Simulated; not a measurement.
# O6HTbBa2, r2SCAN: a self-consistent calculation at fixed positions

Program: an electronic-structure code (development build), plane waves with its own PAW datasets. The cell is a known structure type with other elements put in, at an estimated volume. It was generated, and needn't be a real material.

## Input

Lengths are in Å, energies in eV and positions fractional. Keys for the starting density, mixing and convergence are left out.

```yaml
crystal:
  lattice:
    - [0.0, 4.081471, 4.081471]
    - [4.081471, 0.0, 4.081471]
    - [4.081471, 4.081471, 0.0]
  atoms:
    - { symbol: O, position: [0.75, 0.25, 0.25] }
    - { symbol: O, position: [0.25, 0.75, 0.25] }
    - { symbol: O, position: [0.25, 0.75, 0.75] }
    - { symbol: O, position: [0.75, 0.25, 0.75] }
    - { symbol: O, position: [0.25, 0.25, 0.75] }
    - { symbol: O, position: [0.75, 0.75, 0.25] }
    - { symbol: H, position: [0.0, 0.0, 0.0] }
    - { symbol: Tb, position: [0.5, 0.5, 0.5], spin: -0.91 }
    - { symbol: Ba, position: [0.25, 0.25, 0.25] }
    - { symbol: Ba, position: [0.75, 0.75, 0.75] }
kpoints:
  mp_grid: { grid: [4, 4, 4], shift: [0.0, 0.0, 0.0] }
magnetization:
  spin_polarized: true
scf:
  occupations: { method: fermi_dirac }
hamiltonian:
  pseudopotentials: { kind: paw }
  xc: r2scan
basis:
  ecutwfc: 500
```

## Result

- Free energy: -25314.6985 eV per cell, -2531.4698 eV per atom (its zero depends on the PAW datasets)
- Valence electrons: 76
- Spin: collinear
- Total spin moment of the cell: about -4.0 μB

Electrons near each atom are the smooth valence density's integral over a sphere (radii in Å: O 0.95, H 0.66, Tb 1.40, Ba 1.40). The spheres may overlap, only waves up to 11 Å⁻¹ are summed, and the values aren't ionic charges. The spin moments are the program's own, from other spheres that don't overlap.

| Atom | Electrons | Spin moment, μB |
|---|---|---|
| O 1 | 5.57 | 0.40 |
| O 2 | 5.57 | 0.40 |
| O 3 | 5.57 | 0.40 |
| O 4 | 5.57 | 0.40 |
| O 5 | 5.57 | 0.40 |
| O 6 | 5.57 | 0.40 |
| H 7 | 0.29 | -0.13 |
| Tb 8 | 17.73 | -6.19 |
| Ba 9 | 7.38 | -0.01 |
| Ba 10 | 7.38 | -0.01 |

Long-wave Fourier components of the smooth valence density, as its integral over the cell times exp(-iG·r), in electrons:

| h k l | d, Å | Re | Im |
|---|---|---|---|
| 0 0 1 | 4.713 | -14.2 | 0.00 |
| 0 1 0 | 4.713 | -14.2 | 0.00 |
| 1 0 0 | 4.713 | -14.2 | 0.00 |
| 1 1 1 | 4.713 | -14.2 | 0.00 |
| 0 1 1 | 4.082 | 14.2 | 0.00 |
| 1 0 1 | 4.082 | 14.2 | 0.00 |
| 1 1 0 | 4.082 | 14.2 | 0.00 |
| 0 1 -1 | 2.886 | 9.02 | 0.00 |
| 1 0 -1 | 2.886 | 9.02 | 0.00 |
| 1 1 2 | 2.886 | 9.02 | 0.00 |
| 1 2 1 | 2.886 | 9.02 | 0.00 |
| 1 -1 0 | 2.886 | 9.02 | 0.00 |
| 2 1 1 | 2.886 | 9.02 | 0.00 |
| 0 1 2 | 2.461 | -9.22 | 0.00 |

This state isn't known to be the ground state. An open f shell has many self-consistent states, and a run often ends in a higher one.
